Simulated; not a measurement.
# B2Pt6Na2, PBE: a self-consistent calculation at fixed positions

Program: an electronic-structure code (development build), plane waves with its own PAW datasets. The cell is strained, with displaced atoms. It was generated, and needn't be a real material.

## Input

Lengths are in Å, energies in eV and positions fractional. Keys for the starting density, mixing and convergence are left out.

```yaml
crystal:
  lattice:
    - [2.688923, 4.654804, -0.005564]
    - [-2.699638, 4.660991, 0.001298]
    - [-0.006809, -0.002444, 5.350909]
  atoms:
    - { symbol: B, position: [0.311262, 0.35734, 0.516707] }
    - { symbol: B, position: [0.650139, 0.658765, 0.501936] }
    - { symbol: Pt, position: [0.469214, 0.512629, 0.283436] }
    - { symbol: Pt, position: [0.491319, 0.015207, 0.253428] }
    - { symbol: Pt, position: [0.022807, 0.494559, 0.241477] }
    - { symbol: Pt, position: [0.992282, 0.490794, 0.750426] }
    - { symbol: Pt, position: [0.495147, 0.984555, 0.76044] }
    - { symbol: Pt, position: [0.468382, 0.52233, 0.765909] }
    - { symbol: Na, position: [0.997663, 0.022718, 0.984488] }
    - { symbol: Na, position: [0.990188, 0.010779, 0.506516] }
kpoints:
  mp_grid: { grid: [4, 4, 4], shift: [0.5, 0.5, 0.5] }
magnetization:
  spin_polarized: false
scf:
  occupations: { method: fermi_dirac, width: 0.0292 }
  lower_state_search: "off"
hamiltonian:
  pseudopotentials: { kind: paw }
  xc: pbe
basis:
  ecutwfc: 420
```

## Result

- Free energy: -78423.9381 eV per cell, -7842.3938 eV per atom (its zero depends on the PAW datasets)
- Energy extrapolated to zero smearing: -78423.9310 eV per cell
- Valence electrons: 132
- k-points at the start of the run: 32
- Spin: not polarised

Electrons near each atom are the smooth valence density's integral over a sphere (radii in Å: B 1.15, Pt 1.40, Na 1.40). The spheres may overlap, only waves up to 11 Å⁻¹ are summed, and the values aren't ionic charges.

| Atom | Electrons |
|---|---|
| B 1 | 4.21 |
| B 2 | 3.87 |
| Pt 3 | 17.71 |
| Pt 4 | 17.37 |
| Pt 5 | 17.47 |
| Pt 6 | 17.52 |
| Pt 7 | 17.40 |
| Pt 8 | 17.51 |
| Na 9 | 8.57 |
| Na 10 | 8.55 |

Long-wave Fourier components of the smooth valence density, as its integral over the cell times exp(-iG·r), in electrons:

| h k l | d, Å | Re | Im |
|---|---|---|---|
| 0 0 1 | 5.351 | -4.78 | 1.62 |
| 0 1 0 | 4.669 | -15.9 | 0.36 |
| 1 0 0 | 4.660 | -15.1 | -7.89 |
| 1 1 0 | 4.658 | -15.1 | 0.11 |
| 0 1 1 | 3.521 | 0.55 | 0.11 |
| 1 0 -1 | 3.519 | 5.55 | -0.81 |
| 0 1 -1 | 3.515 | 5.75 | -1.26 |
| 1 1 -1 | 3.515 | -6.51 | -2.28 |
| 1 1 1 | 3.512 | 4.18 | 0.24 |
| 1 0 1 | 3.510 | 0.69 | 0.85 |
| 1 -1 0 | 2.694 | -5.45 | 9.07 |
| 1 2 0 | 2.693 | -4.79 | -1.67 |
| 2 1 0 | 2.688 | -3.73 | -2.72 |
| 0 0 2 | 2.675 | -41.8 | 6.98 |

This state isn't known to be the ground state.
